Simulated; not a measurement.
# F6KAgCs2, a composed functional: a self-consistent calculation at fixed positions

Program: an electronic-structure code (development build), plane waves with its own PAW datasets. The cell is strained, with displaced atoms. It was generated, and needn't be a real material.

## Input

Lengths are in Å, energies in eV and positions fractional. Keys for the starting density, mixing and convergence are left out.

```yaml
crystal:
  lattice:
    - [0.017732, 4.486792, 4.608088]
    - [4.46567, -0.02502, 4.65084]
    - [4.42613, 4.490005, 0.014519]
  atoms:
    - { symbol: F, position: [0.7684, 0.231232, 0.23394] }
    - { symbol: F, position: [0.23098, 0.774139, 0.238296] }
    - { symbol: F, position: [0.221255, 0.767407, 0.777385] }
    - { symbol: F, position: [0.765998, 0.218786, 0.784711] }
    - { symbol: F, position: [0.221526, 0.23699, 0.773077] }
    - { symbol: F, position: [0.764155, 0.780413, 0.232481] }
    - { symbol: K, position: [0.512694, 0.501354, 0.496272] }
    - { symbol: Ag, position: [0.012222, 0.004083, 0.98646] }
    - { symbol: Cs, position: [0.254898, 0.255777, 0.246591] }
    - { symbol: Cs, position: [0.759867, 0.74228, 0.746967] }
kpoints:
  mp_grid: { grid: [4, 4, 4], shift: [0.5, 0.0, 0.0] }
magnetization:
  spin_polarized: false
scf:
  occupations: { method: gaussian, width: 0.1481 }
  lower_state_search: "off"
hamiltonian:
  pseudopotentials: { kind: paw }
  xc: { exchange: { rpw86: 0.28, slater: 0.72 }, correlation: lyp }
basis:
  ecutwfc: 420
```

## Result

- Free energy: -24768.5732 eV per cell, -2476.8573 eV per atom (its zero depends on the PAW datasets)
- Energy extrapolated to zero smearing: -24768.5072 eV per cell
- Valence electrons: 88
- k-points at the start of the run: 32
- Spin: not polarised

Electrons near each atom are the smooth valence density's integral over a sphere (radii in Å: F 0.96, K 1.40, Ag 1.40, Cs 1.40). The spheres may overlap, only waves up to 11 Å⁻¹ are summed, and the values aren't ionic charges.

| Atom | Electrons |
|---|---|
| F 1 | 6.62 |
| F 2 | 6.61 |
| F 3 | 6.65 |
| F 4 | 6.64 |
| F 5 | 6.63 |
| F 6 | 6.61 |
| K 7 | 7.97 |
| Ag 8 | 18.25 |
| Cs 9 | 6.65 |
| Cs 10 | 6.65 |

Long-wave Fourier components of the smooth valence density, as the integral over the cell of the density times exp(-iG·r), in electrons:

| h k l | d, Å | Re | Im |
|---|---|---|---|
| 0 1 0 | 5.258 | 14.0 | -0.38 |
| 1 1 1 | 5.220 | 13.5 | 0.07 |
| 0 0 1 | 5.197 | 14.2 | 0.91 |
| 1 0 0 | 5.193 | 14.2 | -0.49 |
| 1 1 0 | 4.622 | 24.4 | -0.74 |
| 1 0 1 | 4.501 | 24.5 | 1.11 |
| 0 1 1 | 4.437 | 24.4 | -0.44 |
| 0 1 -1 | 3.234 | 14.8 | -1.86 |
| 1 2 1 | 3.221 | 14.4 | -0.42 |
| 2 1 1 | 3.215 | 14.2 | -1.91 |
| 1 0 -1 | 3.181 | 14.2 | -3.56 |
| 1 -1 0 | 3.167 | 14.3 | -0.43 |
| 1 1 2 | 3.152 | 14.1 | 1.75 |
| 1 2 0 | 2.785 | 6.44 | -0.62 |

This state isn't known to be the ground state.
